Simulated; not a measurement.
# La2Fe2As2O2, PBE +U: a self-consistent calculation at fixed positions

Program: an electronic-structure code (development build), plane waves with its own PAW datasets. The cell is strained, with displaced atoms. It was generated, and needn't be a real material.

## Input

Lengths are in Å, energies in eV and positions fractional. Keys for the starting density, mixing and convergence are left out.

```yaml
crystal:
  lattice:
    - [3.933907, -0.027392, -0.007456]
    - [-0.027392, 3.908882, -0.003884]
    - [-0.016151, -0.008413, 8.553715]
  atoms:
    - { symbol: La, position: [0.254125, 0.232503, 0.13508] }
    - { symbol: La, position: [0.739139, 0.743422, 0.86178] }
    - { symbol: Fe, position: [0.74059, 0.249997, 0.498457], spin: 4.0 }
    - { symbol: Fe, position: [0.26139, 0.745084, 0.50421], spin: -4.0 }
    - { symbol: As, position: [0.250543, 0.255477, 0.649142] }
    - { symbol: As, position: [0.754427, 0.75099, 0.348429] }
    - { symbol: O, position: [0.756774, 0.25067, 0.00772] }
    - { symbol: O, position: [0.248904, 0.739833, 0.003971] }
kpoints:
  mp_grid: { grid: [5, 5, 2], shift: [0.0, 0.5, 0.0] }
magnetization:
  spin_polarized: true
scf:
  occupations: { method: fermi_dirac }
hamiltonian:
  pseudopotentials: { kind: paw }
  xc: pbe
  hubbard:
    projectors: all-electron-ortho-atomic
    sites: [{ species: Fe, l: d, u_eff: 4.05 }]
total_charge: -2
basis:
  ecutwfc: 420
```

## Result

- Free energy: -32282.6598 eV per cell, -4035.3325 eV per atom (its zero depends on the PAW datasets)
- Energy extrapolated to zero smearing: -32282.6463 eV per cell
- Valence electrons: 98
- k-points at the start of the run: 26
- Spin: collinear
- Total spin moment of the cell: about 0.0 μB

Electrons near each atom are the smooth valence density's integral over a sphere (radii in Å: La 1.40, Fe 1.40, As 1.40, O 0.95). The spheres may overlap, only waves up to 11 Å⁻¹ are summed, and the values aren't ionic charges. The spin moments are the program's own, from other spheres that don't overlap.

| Atom | Electrons | Spin moment, μB |
|---|---|---|
| La 1 | 8.66 | 0.00 |
| La 2 | 8.56 | 0.00 |
| Fe 3 | 16.15 | 2.38 |
| Fe 4 | 16.15 | -2.37 |
| As 5 | 14.74 | 0.00 |
| As 6 | 14.70 | -0.01 |
| O 7 | 5.84 | 0.00 |
| O 8 | 5.85 | 0.00 |

Long-wave Fourier components of the smooth valence density, as its integral over the cell times exp(-iG·r), in electrons:

| h k l | d, Å | Re | Im |
|---|---|---|---|
| 0 0 1 | 8.554 | -23.1 | -0.18 |
| 0 0 2 | 4.277 | 27.7 | -1.41 |
| 1 0 0 | 3.934 | -1.71 | -0.02 |
| 0 1 0 | 3.909 | -0.65 | 0.01 |
| 1 0 -1 | 3.579 | -9.47 | 0.50 |
| 1 0 1 | 3.569 | 12.2 | -0.48 |
| 0 1 -1 | 3.558 | -9.26 | 1.04 |
| 0 1 1 | 3.552 | 10.2 | -0.93 |
| 1 0 -2 | 2.901 | 25.7 | -0.57 |
| 1 0 2 | 2.890 | -28.1 | -0.29 |
| 0 1 -2 | 2.888 | 25.0 | -0.29 |
| 0 1 2 | 2.882 | -26.1 | -0.61 |
| 0 0 3 | 2.851 | -1.19 | -0.15 |
| 1 -1 0 | 2.792 | -4.22 | 0.59 |

This state isn't known to be the ground state.
